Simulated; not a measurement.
# Sb2Au6Ir6, r2SCAN: a self-consistent calculation at fixed positions

Program: an electronic-structure code (development build), plane waves with its own PAW datasets. The cell is a known structure type with other elements put in, at an estimated volume. It was generated, and needn't be a real material.

## Input

Lengths are in Å, energies in eV and positions fractional. Keys for the starting density, mixing and convergence are left out.

```yaml
crystal:
  lattice:
    - [5.205701, 3.005509, 2.738019]
    - [-5.205701, 3.005509, 2.738019]
    - [0.0, -6.011028, 2.738019]
  atoms:
    - { symbol: Sb, position: [0.0, 0.0, 0.0] }
    - { symbol: Sb, position: [0.5, 0.5, 0.5] }
    - { symbol: Au, position: [0.46, 0.265, 0.905] }
    - { symbol: Au, position: [0.905, 0.46, 0.265] }
    - { symbol: Au, position: [0.265, 0.905, 0.46] }
    - { symbol: Au, position: [0.405, 0.765, 0.96] }
    - { symbol: Au, position: [0.765, 0.96, 0.405] }
    - { symbol: Au, position: [0.96, 0.405, 0.765] }
    - { symbol: Ir, position: [0.575, 0.24, 0.25] }
    - { symbol: Ir, position: [0.25, 0.575, 0.24] }
    - { symbol: Ir, position: [0.24, 0.25, 0.575] }
    - { symbol: Ir, position: [0.75, 0.74, 0.075] }
    - { symbol: Ir, position: [0.74, 0.075, 0.75] }
    - { symbol: Ir, position: [0.075, 0.75, 0.74] }
kpoints:
  mp_grid: { grid: [3, 3, 3], shift: [0.0, 0.0, 0.0] }
magnetization:
  spin_polarized: false
scf:
  occupations: { method: fermi_dirac }
  lower_state_search: "off"
hamiltonian:
  pseudopotentials: { kind: paw }
  xc: r2scan
basis:
  ecutwfc: 500
```

## Result

- Free energy: -163648.5847 eV per cell, -11689.1846 eV per atom (its zero depends on the PAW datasets)
- Energy extrapolated to zero smearing: -163648.3092 eV per cell
- Valence electrons: 246
- k-points at the start of the run: 6
- Spin: not polarised

Electrons near each atom are the smooth valence density's integral over a sphere (radii in Å: Sb 1.40, Au 1.40, Ir 1.40). The spheres may overlap, only waves up to 11 Å⁻¹ are summed, and the values aren't ionic charges.

| Atom | Electrons |
|---|---|
| Sb 1 | 13.83 |
| Sb 2 | 13.83 |
| Au 3 | 18.39 |
| Au 4 | 18.39 |
| Au 5 | 18.39 |
| Au 6 | 18.39 |
| Au 7 | 18.39 |
| Au 8 | 18.39 |
| Ir 9 | 16.54 |
| Ir 10 | 16.54 |
| Ir 11 | 16.54 |
| Ir 12 | 16.54 |
| Ir 13 | 16.54 |
| Ir 14 | 16.54 |

Long-wave Fourier components of the smooth valence density, as its integral over the cell times exp(-iG·r), in electrons:

| h k l | d, Å | Re | Im |
|---|---|---|---|
| 0 1 -1 | 5.206 | -14.2 | 0.00 |
| 1 0 -1 | 5.206 | -14.2 | 0.00 |
| 1 -1 0 | 5.206 | -14.2 | 0.00 |
| 0 1 1 | 3.738 | 8.15 | 24.2 |
| 1 1 0 | 3.738 | 8.15 | 24.2 |
| 1 0 1 | 3.738 | 8.15 | 24.2 |
| 0 2 -1 | 3.148 | -31.2 | 10.3 |
| 0 1 -2 | 3.148 | 31.2 | 10.3 |
| 1 0 -2 | 3.148 | -31.2 | -10.3 |
| 1 -2 0 | 3.148 | 31.2 | 10.3 |
| 2 0 -1 | 3.148 | 31.2 | -10.3 |
| 2 -1 0 | 3.148 | -31.2 | 10.3 |
| 0 0 2 | 3.036 | -4.32 | 19.4 |
| 0 2 0 | 3.036 | -4.32 | 19.4 |

This state isn't known to be the ground state.
